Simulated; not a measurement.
# Lu2Cl2O4H4, PBE: a self-consistent calculation at fixed positions

Program: an electronic-structure code (development build), plane waves with its own PAW datasets. The cell is a known structure type with other elements put in, then strained and with its atoms displaced. It was generated, and needn't be a real material.

## Input

Lengths are in Å, energies in eV and positions fractional. Keys for the starting density, mixing and convergence are left out.

```yaml
crystal:
  lattice:
    - [6.321769, -0.241131, -0.117442]
    - [-0.145375, 3.759078, -0.005509]
    - [-2.490927, 0.081185, 6.175651]
  atoms:
    - { symbol: Lu, position: [0.290915, 0.261645, 0.114875] }
    - { symbol: Lu, position: [0.700057, 0.75994, 0.874202] }
    - { symbol: Cl, position: [0.242864, 0.746848, 0.437649] }
    - { symbol: Cl, position: [0.771448, 0.229479, 0.582066] }
    - { symbol: O, position: [0.111677, 0.772228, 0.929653] }
    - { symbol: O, position: [0.902136, 0.27406, 0.077245] }
    - { symbol: H, position: [0.121681, 0.737328, 0.745167] }
    - { symbol: H, position: [0.867869, 0.251248, 0.227731] }
    - { symbol: O, position: [0.564296, 0.743604, 0.161955] }
    - { symbol: O, position: [0.424593, 0.245886, 0.844062] }
    - { symbol: H, position: [0.669151, 0.753831, 0.324912] }
    - { symbol: H, position: [0.283726, 0.229635, 0.684843] }
kpoints:
  mp_grid: { grid: [3, 5, 3], shift: [0.5, 0.0, 0.0] }
magnetization:
  spin_polarized: false
scf:
  occupations: { method: fermi_dirac }
  lower_state_search: "off"
hamiltonian:
  pseudopotentials: { kind: paw }
  xc: pbe
basis:
  ecutwfc: 420
```

## Result

- Free energy: -33969.3564 eV per cell, -2830.7797 eV per atom (its zero depends on the PAW datasets)
- Energy extrapolated to zero smearing: -33969.3564 eV per cell
- Valence electrons: 92
- k-points at the start of the run: 23
- Spin: not polarised

Electrons near each atom are the smooth valence density's integral over a sphere (radii in Å: Lu 1.40, Cl 1.28, O 0.95, H 0.66). The spheres may overlap, only waves up to 11 Å⁻¹ are summed, and the values aren't ionic charges.

| Atom | Electrons |
|---|---|
| Lu 1 | 22.83 |
| Lu 2 | 22.70 |
| Cl 3 | 6.23 |
| Cl 4 | 6.24 |
| O 5 | 5.68 |
| O 6 | 5.75 |
| H 7 | 0.56 |
| H 8 | 0.76 |
| O 9 | 5.80 |
| O 10 | 5.76 |
| H 11 | 0.92 |
| H 12 | 0.80 |

Long-wave Fourier components of the smooth valence density, as its integral over the cell times exp(-iG·r), in electrons:

| h k l | d, Å | Re | Im |
|---|---|---|---|
| 0 0 1 | 6.128 | 37.3 | 1.45 |
| 1 0 0 | 5.807 | -12.1 | -1.21 |
| 1 0 -1 | 5.398 | 16.9 | -0.80 |
| 0 1 0 | 3.751 | 0.22 | 0.05 |
| 1 0 1 | 3.575 | -26.3 | -1.98 |
| 1 0 -2 | 3.292 | 28.0 | -1.57 |
| 1 -1 0 | 3.260 | 25.0 | 3.77 |
| 0 1 -1 | 3.207 | 16.6 | -4.11 |
| 0 1 1 | 3.192 | -17.9 | 1.59 |
| 1 -1 -1 | 3.175 | 23.7 | 0.36 |
| 2 0 -1 | 3.142 | -20.2 | 0.33 |
| 0 0 2 | 3.064 | 6.54 | -0.69 |
| 1 1 0 | 3.051 | -24.6 | 0.07 |
| 1 1 -1 | 2.993 | -22.6 | 0.83 |

This state isn't known to be the ground state.
